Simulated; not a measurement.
# Sr4Mg4F16, a composed functional: a self-consistent calculation at fixed positions

Program: an electronic-structure code (development build), plane waves with its own PAW datasets. The cell is a slab in vacuum. It was generated, and needn't be a real material.

## Input

Lengths are in Å, energies in eV and positions fractional. Keys for the starting density, mixing and convergence are left out.

```yaml
crystal:
  lattice:
    - [9.507412, 0.0, 0.0]
    - [1.031847, -3.744761, 0.0]
    - [0.0, 0.0, 25.8481603]
  atoms:
    - { symbol: Sr, position: [0.034682, 0.532253, 0.45344932] }
    - { symbol: Sr, position: [0.652941, 0.786481, 0.62984006] }
    - { symbol: Sr, position: [0.45453, 0.808907, 0.43153988] }
    - { symbol: Sr, position: [0.074952, 0.074572, 0.60662873] }
    - { symbol: Mg, position: [0.147575, 0.942718, 0.33232717] }
    - { symbol: Mg, position: [0.772391, 0.180977, 0.50629842] }
    - { symbol: Mg, position: [0.75438, 0.14058, 0.35842465] }
    - { symbol: Mg, position: [0.370549, 0.403287, 0.5364579] }
    - { symbol: F, position: [0.140102, 0.969327, 0.40991124] }
    - { symbol: F, position: [0.755969, 0.215294, 0.58341262] }
    - { symbol: F, position: [0.548232, 0.260807, 0.38364305] }
    - { symbol: F, position: [0.168031, 0.515023, 0.55975777] }
    - { symbol: F, position: [0.560055, 0.274133, 0.49461258] }
    - { symbol: F, position: [0.178497, 0.538699, 0.67115648] }
    - { symbol: F, position: [0.835375, 0.142546, 0.43253943] }
    - { symbol: F, position: [0.450913, 0.375432, 0.60627135] }
    - { symbol: F, position: [0.368328, 0.815101, 0.34001163] }
    - { symbol: F, position: [0.987814, 0.071148, 0.51232601] }
    - { symbol: F, position: [0.296849, 0.399753, 0.46076443] }
    - { symbol: F, position: [0.920226, 0.653023, 0.63659118] }
    - { symbol: F, position: [0.153406, 0.422336, 0.32884352] }
    - { symbol: F, position: [0.774576, 0.686591, 0.50449477] }
    - { symbol: F, position: [0.759231, 0.636122, 0.35790135] }
    - { symbol: F, position: [0.380983, 0.900041, 0.53293037] }
kpoints:
  mp_grid: { grid: [2, 5, 1], shift: [0.0, 0.0, 0.0] }
magnetization:
  spin_polarized: false
scf:
  occupations: { method: methfessel_paxton, width: 0.1139 }
  lower_state_search: "off"
hamiltonian:
  pseudopotentials: { kind: paw }
  xc: { exchange: { rpbe: 0.32, pbe: 0.68 }, correlation: vwn5 }
efield:
  axis: 3
  dipole_correction: true
basis:
  ecutwfc: 420
```

## Result

- Free energy: -35243.5363 eV per cell, -1468.4807 eV per atom (its zero depends on the PAW datasets)
- Energy extrapolated to zero smearing: -35243.5354 eV per cell
- Valence electrons: 192
- k-points at the start of the run: 6
- Spin: not polarised

Electrons near each atom are the smooth valence density's integral over a sphere (radii in Å: Sr 1.40, Mg 1.40, F 0.96). The spheres may overlap, only waves up to 11 Å⁻¹ are summed, and the values aren't ionic charges.

| Atom | Electrons |
|---|---|
| Sr 1 | 8.04 |
| Sr 2 | 7.95 |
| Sr 3 | 8.02 |
| Sr 4 | 8.00 |
| Mg 5 | 9.47 |
| Mg 6 | 10.03 |
| Mg 7 | 9.41 |
| Mg 8 | 9.97 |
| F 9 | 6.76 |
| F 10 | 6.76 |
| F 11 | 6.75 |
| F 12 | 6.78 |
| F 13 | 6.79 |
| F 14 | 6.61 |
| F 15 | 6.77 |
| F 16 | 6.72 |
| F 17 | 6.71 |
| F 18 | 6.79 |
| F 19 | 6.78 |
| F 20 | 6.72 |
| F 21 | 6.74 |
| F 22 | 6.79 |
| F 23 | 6.75 |
| F 24 | 6.79 |

Long-wave Fourier components of the smooth valence density, as the integral over the cell of the density times exp(-iG·r), in electrons:

| h k l | d, Å | Re | Im |
|---|---|---|---|
| 0 0 1 | 25.848 | -153 | -14.0 |
| 0 0 2 | 12.924 | 65.7 | 13.1 |
| 1 0 0 | 9.166 | 5.21 | -4.18 |
| 1 0 1 | 8.639 | -3.98 | 1.39 |
| 1 0 -1 | 8.639 | 1.93 | -2.35 |
| 0 0 3 | 8.616 | 7.73 | 2.23 |
| 1 0 2 | 7.476 | -5.24 | 5.37 |
| 1 0 -2 | 7.476 | -8.10 | 10.2 |
| 0 0 4 | 6.462 | -26.3 | -16.8 |
| 1 0 3 | 6.278 | 12.5 | -6.22 |
| 1 0 -3 | 6.278 | 5.28 | -7.03 |
| 1 0 4 | 5.281 | -9.59 | 1.25 |
| 1 0 -4 | 5.281 | 3.85 | -7.36 |
| 0 0 5 | 5.170 | -0.32 | 16.5 |

This state isn't known to be the ground state.
